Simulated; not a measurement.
# Cr2FeMn, PBE with spin-orbit coupling: a self-consistent calculation at fixed positions

Program: an electronic-structure code (development build), plane waves with its own PAW datasets. The cell is a known structure type with other elements put in, at an estimated volume, with no exact symmetry. It was generated, and needn't be a real material.

## Input

Lengths are in Å, energies in eV and positions fractional. Keys for the starting density, mixing and convergence are left out.

```yaml
crystal:
  lattice:
    - [-0.21953233, 2.86757904, 2.73882726]
    - [2.77119595, -0.05158747, 2.86367897]
    - [2.84453474, 2.75414133, 0.03707852]
  atoms:
    - { symbol: Cr, position: [0.988863993, 0.990120176, 0.998821545], spin: 1.87, spin_axis: [0.0, 0.0, 1.0] }
    - { symbol: Cr, position: [0.248697692, 0.254763258, 0.247388762], spin: 1.87, spin_axis: [0.86603, 0.0, 0.5] }
    - { symbol: Fe, position: [0.50431592, 0.497254778, 0.501963283], spin: 2.49, spin_axis: [0.86603, 0.0, -0.5] }
    - { symbol: Mn, position: [0.777313894, 0.756339002, 0.725297599], spin: 2.8, spin_axis: [0.0, 0.0, -1.0] }
kpoints:
  mp_grid: { grid: [5, 5, 6], shift: [0.5, 0.5, 0.0] }
magnetization:
  noncollinear: true
  spin_orbit: true
scf:
  occupations: { method: fermi_dirac }
hamiltonian:
  pseudopotentials: { kind: paw_fr }
  xc: pbe
basis:
  ecutwfc: 420
```

## Result

The moments were held by a constraint that the input above leaves out: spin_locking {"lock_directions": true}.

- Free energy: -15134.9324 eV per cell, -3783.7331 eV per atom (its zero depends on the PAW datasets)
- Energy extrapolated to zero smearing: -15134.8524 eV per cell
- Valence electrons: 59
- k-points at the start of the run: 150
- Spin: spinor wavefunctions
- Total spin moment of the cell: about (1.4, 0.0, -1.9) μB

Electrons near each atom are the smooth valence density's integral over a sphere (radii in Å: Cr 1.40, Fe 1.40, Mn 1.40). The spheres may overlap, only waves up to 11 Å⁻¹ are summed, and the values aren't ionic charges. The spin moments are the program's own, under a smooth weight round each atom that overlaps its neighbours', so an atom can show some of a neighbour's spin and they needn't add up to the total.

| Atom | Electrons | Spin moment (x, y, z), μB |
|---|---|---|
| Cr 1 | 13.96 | 0.00, 0.00, 0.39 |
| Cr 2 | 13.90 | 0.01, 0.00, 0.01 |
| Fe 3 | 16.17 | 1.39, 0.00, -0.83 |
| Mn 4 | 15.09 | 0.01, 0.00, -1.48 |

Long-wave Fourier components of the smooth valence density, as its integral over the cell times exp(-iG·r), in electrons:

| h k l | d, Å | Re | Im |
|---|---|---|---|
| 1 0 0 | 3.367 | -0.09 | 1.92 |
| 0 1 0 | 3.319 | -1.95 | 1.45 |
| 0 0 1 | 3.257 | -3.61 | 1.12 |
| 1 1 1 | 3.196 | -2.72 | 0.62 |
| 0 1 1 | 2.915 | 1.08 | -0.36 |
| 1 0 1 | 2.834 | 0.99 | 0.21 |
| 1 1 0 | 2.786 | 1.17 | 3.38 |
| 1 -1 0 | 2.090 | 30.1 | -1.09 |
| 1 0 -1 | 2.040 | 29.0 | -2.20 |
| 0 1 -1 | 1.991 | 28.5 | -1.13 |
| 1 2 1 | 1.989 | 28.5 | 0.32 |
| 2 1 1 | 1.982 | 28.2 | -0.70 |
| 1 1 2 | 1.979 | 28.4 | 1.45 |
| 1 -1 -1 | 1.785 | -3.66 | -0.34 |
